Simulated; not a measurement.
# NaK3CdAs2, r2SCAN0: a self-consistent calculation at fixed positions

Program: an electronic-structure code (development build), plane waves with its own PAW datasets. The cell is a crystal's, with a point defect. It was generated, and needn't be a real material.

## Input

Lengths are in Å, energies in eV and positions fractional. Keys for the starting density, mixing and convergence are left out.

```yaml
crystal:
  lattice:
    - [5.834506, -0.05022, -0.059659]
    - [-2.960745, 4.986771, 0.081608]
    - [-3.026855, 1.77431, 9.280118]
  atoms:
    - { symbol: Na, position: [0.213137, 0.789155, 0.633642] }
    - { symbol: K, position: [0.839675, 0.232626, 0.354332] }
    - { symbol: K, position: [0.399017, 0.589102, 0.184728] }
    - { symbol: K, position: [0.53826, 0.335336, 0.79955] }
    - { symbol: Cd, position: [0.959848, 0.969265, 0.001063] }
    - { symbol: As, position: [0.105829, 0.939382, 0.274402] }
    - { symbol: As, position: [0.920566, 0.079537, 0.752891] }
kpoints:
  mp_grid: { grid: [2, 2, 1], shift: [0, 0, 0] }
magnetization:
  spin_polarized: false
scf:
  occupations: { method: fermi_dirac }
hamiltonian:
  pseudopotentials: { kind: paw }
  xc: r2scan0
basis:
  ecutwfc: 500
```

## Result

The hybrid ran on the mesh above. Its free energy and density were then corrected to a 4×4×2 mesh, by adding the change that an r2SCAN run showed between the two meshes.

- Free energy: -24113.8941 eV per cell, -3444.8420 eV per atom (its zero depends on the PAW datasets)
- Valence electrons: 86
- k-points at the start of the run: 4
- Spin: not polarised

Electrons near each atom are the smooth valence density's integral over a sphere (radii in Å: Na 1.40, K 1.40, Cd 1.40, As 1.40). The spheres may overlap, only waves up to 11 Å⁻¹ are summed, and the values aren't ionic charges.

| Atom | Electrons |
|---|---|
| Na 1 | 8.12 |
| K 2 | 7.83 |
| K 3 | 7.84 |
| K 4 | 7.85 |
| Cd 5 | 18.92 |
| As 6 | 14.01 |
| As 7 | 14.12 |

Long-wave Fourier components of the smooth valence density, as its integral over the cell times exp(-iG·r), in electrons:

| h k l | d, Å | Re | Im |
|---|---|---|---|
| 0 0 1 | 9.230 | 12.1 | 0.09 |
| 1 -1 -1 | 5.008 | 29.6 | 3.97 |
| 1 0 0 | 4.906 | 31.3 | -1.65 |
| 0 1 0 | 4.865 | 33.3 | 0.29 |
| 1 -1 0 | 4.715 | 22.4 | 1.19 |
| 1 0 -1 | 4.706 | 16.4 | 7.45 |
| 0 1 1 | 4.700 | 18.6 | 3.26 |
| 0 0 2 | 4.615 | -21.1 | 2.08 |
| 1 -1 -2 | 4.144 | -1.09 | -1.93 |
| 1 0 1 | 4.035 | -1.37 | 4.15 |
| 0 1 -1 | 3.994 | 1.17 | -1.07 |
| 0 1 2 | 3.733 | 17.0 | 11.3 |
| 1 0 -2 | 3.721 | 16.1 | 1.29 |
| 1 -1 1 | 3.687 | 19.2 | 2.00 |

This state isn't known to be the ground state.
